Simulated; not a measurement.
# Sr2Se2Br2, r2SCAN: a self-consistent calculation at fixed positions

Program: an electronic-structure code (development build), plane waves with its own PAW datasets. The cell is a known structure type with other elements put in, at an estimated volume, with no exact symmetry. It was generated, and needn't be a real material.

## Input

Lengths are in Å, energies in eV and positions fractional. Keys for the starting density, mixing and convergence are left out.

```yaml
crystal:
  lattice:
    - [4.49626839, 0.07015296, 0.06410222]
    - [0.07015296, 4.49780113, -0.03612002]
    - [0.10810044, -0.06091144, 7.8334952]
  atoms:
    - { symbol: Sr, position: [0.242022, 0.274845, 0.172309] }
    - { symbol: Sr, position: [0.759794, 0.675821, 0.841355] }
    - { symbol: Se, position: [0.753182, 0.241915, 0.031001] }
    - { symbol: Se, position: [0.301166, 0.759296, 0.01219] }
    - { symbol: Br, position: [0.203858, 0.139524, 0.647318] }
    - { symbol: Br, position: [0.793022, 0.802223, 0.332593] }
kpoints:
  mp_grid: { grid: [4, 4, 3], shift: [0.5, 0.0, 0.0] }
magnetization:
  spin_polarized: false
scf:
  occupations: { method: fermi_dirac, width: 0.1048 }
  lower_state_search: "off"
hamiltonian:
  pseudopotentials: { kind: paw }
  xc: r2scan
basis:
  ecutwfc: 500
```

## Result

- Free energy: -23655.9718 eV per cell, -3942.6620 eV per atom (its zero depends on the PAW datasets)
- Energy extrapolated to zero smearing: -23655.8942 eV per cell
- Valence electrons: 66
- k-points at the start of the run: 24
- Spin: not polarised

Electrons near each atom are the smooth valence density's integral over a sphere (radii in Å: Sr 1.40, Se 1.40, Br 1.40). The spheres may overlap, only waves up to 11 Å⁻¹ are summed, and the values aren't ionic charges.

| Atom | Electrons |
|---|---|
| Sr 1 | 8.50 |
| Sr 2 | 8.37 |
| Se 3 | 15.39 |
| Se 4 | 15.37 |
| Br 5 | 6.05 |
| Br 6 | 6.07 |

Long-wave Fourier components of the smooth valence density, as its integral over the cell times exp(-iG·r), in electrons:

| h k l | d, Å | Re | Im |
|---|---|---|---|
| 0 0 1 | 7.830 | 31.6 | -4.86 |
| 0 1 0 | 4.496 | 2.02 | 0.17 |
| 1 0 0 | 4.493 | -0.51 | 0.62 |
| 1 0 1 | 3.946 | -6.75 | 1.57 |
| 0 1 -1 | 3.927 | 2.20 | 0.89 |
| 0 0 2 | 3.915 | 15.1 | -6.66 |
| 0 1 1 | 3.871 | -8.05 | -0.36 |
| 1 0 -1 | 3.850 | -2.61 | 0.97 |
| 1 1 0 | 3.229 | 7.96 | -6.23 |
| 1 -1 0 | 3.129 | -7.25 | 1.23 |
| 1 1 1 | 2.995 | 23.5 | -5.49 |
| 1 0 2 | 2.994 | -14.8 | 0.29 |
| 0 1 -2 | 2.977 | 15.8 | 3.34 |
| 1 1 -1 | 2.977 | 13.5 | -2.26 |

This state isn't known to be the ground state.
